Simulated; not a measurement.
# Pd4As4Se4, a composed functional +U: a self-consistent calculation at fixed positions

Program: an electronic-structure code (development build), plane waves with its own PAW datasets. The cell is disordered. It was generated, and needn't be a real material.

## Input

Lengths are in Å, energies in eV and positions fractional. Keys for the starting density, mixing and convergence are left out.

```yaml
crystal:
  lattice:
    - [7.293311, -0.522476, -0.33041]
    - [-1.228207, 5.84764, 0.722922]
    - [-0.905903, -0.305009, 5.778653]
  atoms:
    - { symbol: Pd, position: [0.424621, 0.318992, 0.422459] }
    - { symbol: Pd, position: [0.019293, 0.662566, 0.24919] }
    - { symbol: Pd, position: [0.192427, 0.101748, 0.020994] }
    - { symbol: Pd, position: [0.733044, 0.802836, 0.932299] }
    - { symbol: As, position: [0.028835, 0.124881, 0.407652] }
    - { symbol: As, position: [0.372749, 0.509468, 0.7998] }
    - { symbol: As, position: [0.650998, 0.08056, 0.2815] }
    - { symbol: As, position: [0.808733, 0.504365, 0.593665] }
    - { symbol: Se, position: [0.15606, 0.800959, 0.690231] }
    - { symbol: Se, position: [0.502911, 0.088245, 0.829152] }
    - { symbol: Se, position: [0.881629, 0.27818, 0.986767] }
    - { symbol: Se, position: [0.378041, 0.709576, 0.176562] }
kpoints:
  mp_grid: { grid: [3, 3, 3], shift: [0.0, 0.0, 0.0] }
magnetization:
  spin_polarized: false
scf:
  occupations: { method: methfessel_paxton, width: 0.1879 }
  lower_state_search: "off"
hamiltonian:
  pseudopotentials: { kind: paw }
  xc:
    exchange: { pbe: { weight: 1.0, kappa: 0.515, mu: 0.213 } }
    correlation: pbe
  hubbard: { projectors: atomic, sites: [{ species: Pd, l: d, u_eff: 3.19 }] }
basis:
  ecutwfc: 420
```

## Result

- Free energy: -69065.4241 eV per cell, -5755.4520 eV per atom (its zero depends on the PAW datasets)
- Energy extrapolated to zero smearing: -69065.4251 eV per cell
- Valence electrons: 196
- k-points at the start of the run: 14
- Spin: not polarised

Electrons near each atom are the smooth valence density's integral over a sphere (radii in Å: Pd 1.40, As 1.40, Se 1.40). The spheres may overlap, only waves up to 11 Å⁻¹ are summed, and the values aren't ionic charges.

| Atom | Electrons |
|---|---|
| Pd 1 | 17.26 |
| Pd 2 | 17.22 |
| Pd 3 | 17.23 |
| Pd 4 | 17.16 |
| As 5 | 13.78 |
| As 6 | 13.80 |
| As 7 | 13.87 |
| As 8 | 13.80 |
| Se 9 | 14.98 |
| Se 10 | 14.98 |
| Se 11 | 14.99 |
| Se 12 | 14.92 |

Eigenvalues of the Hubbard occupation matrices (for one spin):

- Pd 1 4d: 0.93 0.95 0.97 0.98 0.99
- Pd 2 4d: 0.93 0.96 0.97 0.97 0.99
- Pd 3 4d: 0.94 0.95 0.96 0.98 0.99
- Pd 4 4d: 0.93 0.95 0.98 0.98 0.99

Long-wave Fourier components of the smooth valence density, as its integral over the cell times exp(-iG·r), in electrons:

| h k l | d, Å | Re | Im |
|---|---|---|---|
| 1 0 0 | 6.922 | 0.39 | -9.08 |
| 0 1 0 | 5.775 | 7.85 | -4.05 |
| 0 0 1 | 5.738 | 17.7 | -5.04 |
| 1 -1 0 | 5.157 | -5.30 | -10.6 |
| 1 0 -1 | 4.855 | -1.87 | 13.1 |
| 1 -1 -1 | 4.216 | -14.0 | 18.9 |
| 0 1 1 | 4.172 | 13.1 | 2.79 |
| 1 0 1 | 4.081 | -4.19 | -7.85 |
| 0 1 -1 | 3.976 | 22.4 | 14.3 |
| 1 1 0 | 3.949 | 4.55 | 8.34 |
| 1 -1 1 | 3.543 | 9.34 | 27.4 |
| 2 0 0 | 3.461 | 4.76 | 12.2 |
| 2 -1 0 | 3.392 | -12.0 | -29.7 |
| 1 1 -1 | 3.360 | -17.3 | -12.9 |

This state isn't known to be the ground state.
